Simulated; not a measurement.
# Hf4PtSi4, PBE with spin-orbit coupling: a self-consistent calculation at fixed positions

Program: an electronic-structure code (development build), plane waves with its own PAW datasets. The cell is a known structure type with other elements put in, at an estimated volume. It was generated, and needn't be a real material.

## Input

Lengths are in Å, energies in eV and positions fractional. Keys for the starting density, mixing and convergence are left out.

```yaml
crystal:
  lattice:
    - [0.0, 3.827654, 0.0]
    - [4.94789, -1.913827, 0.0]
    - [-1.939663, 1.913827, -8.304708]
  atoms:
    - { symbol: Hf, position: [0.10824, 0.83548, 0.619] }
    - { symbol: Hf, position: [0.89176, 0.16452, 0.381] }
    - { symbol: Hf, position: [0.75394, 0.34985, 0.84197] }
    - { symbol: Hf, position: [0.24606, 0.65015, 0.15803] }
    - { symbol: Pt, position: [0.0, 0.0, 0.0] }
    - { symbol: Si, position: [0.384, 0.3815, 0.6135] }
    - { symbol: Si, position: [0.616, 0.6185, 0.3865] }
    - { symbol: Si, position: [0.4622, 0.7747, 0.8503] }
    - { symbol: Si, position: [0.5378, 0.2253, 0.1497] }
kpoints:
  mp_grid: { grid: [5, 4, 2], shift: [0.5, 0.5, 0.5] }
magnetization:
  noncollinear: true
  spin_orbit: true
scf:
  occupations: { method: fermi_dirac }
hamiltonian:
  pseudopotentials: { kind: paw_fr }
  xc: pbe
basis:
  ecutwfc: 420
```

## Result

- Free energy: -78068.8136 eV per cell, -8674.3126 eV per atom (its zero depends on the PAW datasets)
- Energy extrapolated to zero smearing: -78068.7493 eV per cell
- Valence electrons: 138
- k-points at the start of the run: 20
- Spin: spinor wavefunctions, with every site's spin moment under 0.01 μB

Electrons near each atom are the smooth valence density's integral over a sphere (radii in Å: Hf 1.40, Pt 1.40, Si 1.40). The spheres may overlap, only waves up to 11 Å⁻¹ are summed, and the values aren't ionic charges.

| Atom | Electrons |
|---|---|
| Hf 1 | 23.98 |
| Hf 2 | 23.98 |
| Hf 3 | 23.96 |
| Hf 4 | 23.96 |
| Pt 5 | 17.29 |
| Si 6 | 3.68 |
| Si 7 | 3.68 |
| Si 8 | 3.86 |
| Si 9 | 3.86 |

Long-wave Fourier components of the smooth valence density, as its integral over the cell times exp(-iG·r), in electrons:

| h k l | d, Å | Re | Im |
|---|---|---|---|
| 0 0 1 | 8.305 | 6.47 | 0.00 |
| 0 1 0 | 4.818 | 8.48 | 0.00 |
| 0 1 -1 | 4.652 | -14.9 | 0.00 |
| 0 0 2 | 4.152 | -0.59 | 0.00 |
| 0 1 1 | 3.808 | -9.89 | 0.00 |
| 0 1 -2 | 3.573 | -33.7 | 0.00 |
| 1 0 0 | 3.540 | 37.6 | 0.00 |
| 1 -1 1 | 3.540 | 37.6 | 0.00 |
| 1 0 1 | 3.420 | -22.4 | 0.00 |
| 1 -1 0 | 3.420 | -22.4 | 0.00 |
| 1 0 -1 | 3.114 | 4.43 | 0.00 |
| 1 -1 2 | 3.114 | 4.43 | 0.00 |
| 1 0 2 | 2.885 | -40.4 | 0.00 |
| 1 -1 -1 | 2.885 | -40.4 | 0.00 |

This state isn't known to be the ground state.
